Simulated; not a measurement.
# Nb, a composed functional: a self-consistent calculation at fixed positions

Program: an electronic-structure code (development build), plane waves with its own PAW datasets. The system is an isolated atom, molecule or cluster in a periodic box.

## Input

Lengths are in Å, energies in eV and positions fractional. Keys for the starting density, mixing and convergence are left out.

```yaml
crystal:
  lattice:
    - [9.34537, 0.0, 0.0]
    - [0.0, 9.34537, 0.0]
    - [0.0, 0.0, 9.34537]
  atoms:
    - { symbol: Nb, position: [0.5, 0.5, 0.5], spin: 5.0 }
kpoints:
  mp_grid: { grid: [1, 1, 1], shift: [0.0, 0.0, 0.0] }
magnetization:
  spin_polarized: true
scf:
  occupations: { method: fermi_dirac, width: 0.0685 }
hamiltonian:
  pseudopotentials: { kind: paw }
  xc: { exchange: slater, correlation: lyp }
basis:
  ecutwfc: 420
```

## Result

- Free energy: -4386.0848 eV per cell, -4386.0848 eV per atom (its zero depends on the PAW datasets)
- Energy extrapolated to zero smearing: -4385.9991 eV per cell
- Valence electrons: 13
- k-points at the start of the run: 1
- Spin: collinear
- Total spin moment of the cell: about 5.0 μB

Electrons near each atom are the smooth valence density's integral over a sphere (radii in Å: Nb 1.40). The spheres may overlap, only waves up to 11 Å⁻¹ are summed, and the values aren't ionic charges. The spin moments are the program's own, from other spheres that don't overlap.

| Atom | Electrons | Spin moment, μB |
|---|---|---|
| Nb 1 | 11.06 | 4.98 |

Long-wave Fourier components of the smooth valence density, as its integral over the cell times exp(-iG·r), in electrons:

| h k l | d, Å | Re | Im |
|---|---|---|---|
| 0 0 1 | 9.345 | -12.0 | 0.00 |
| 0 1 0 | 9.345 | -12.0 | 0.00 |
| 1 0 0 | 9.345 | -12.0 | 0.00 |
| 0 1 1 | 6.608 | 11.1 | 0.00 |
| 0 1 -1 | 6.608 | 11.1 | 0.00 |
| 1 0 1 | 6.608 | 11.1 | 0.00 |
| 1 0 -1 | 6.608 | 11.1 | 0.00 |
| 1 1 0 | 6.608 | 11.1 | 0.00 |
| 1 -1 0 | 6.608 | 11.1 | 0.00 |
| 1 1 1 | 5.396 | -10.3 | 0.00 |
| 1 1 -1 | 5.396 | -10.3 | 0.00 |
| 1 -1 1 | 5.396 | -10.3 | 0.00 |
| 1 -1 -1 | 5.396 | -10.3 | 0.00 |
| 0 0 2 | 4.673 | 9.63 | 0.00 |

This state isn't known to be the ground state.
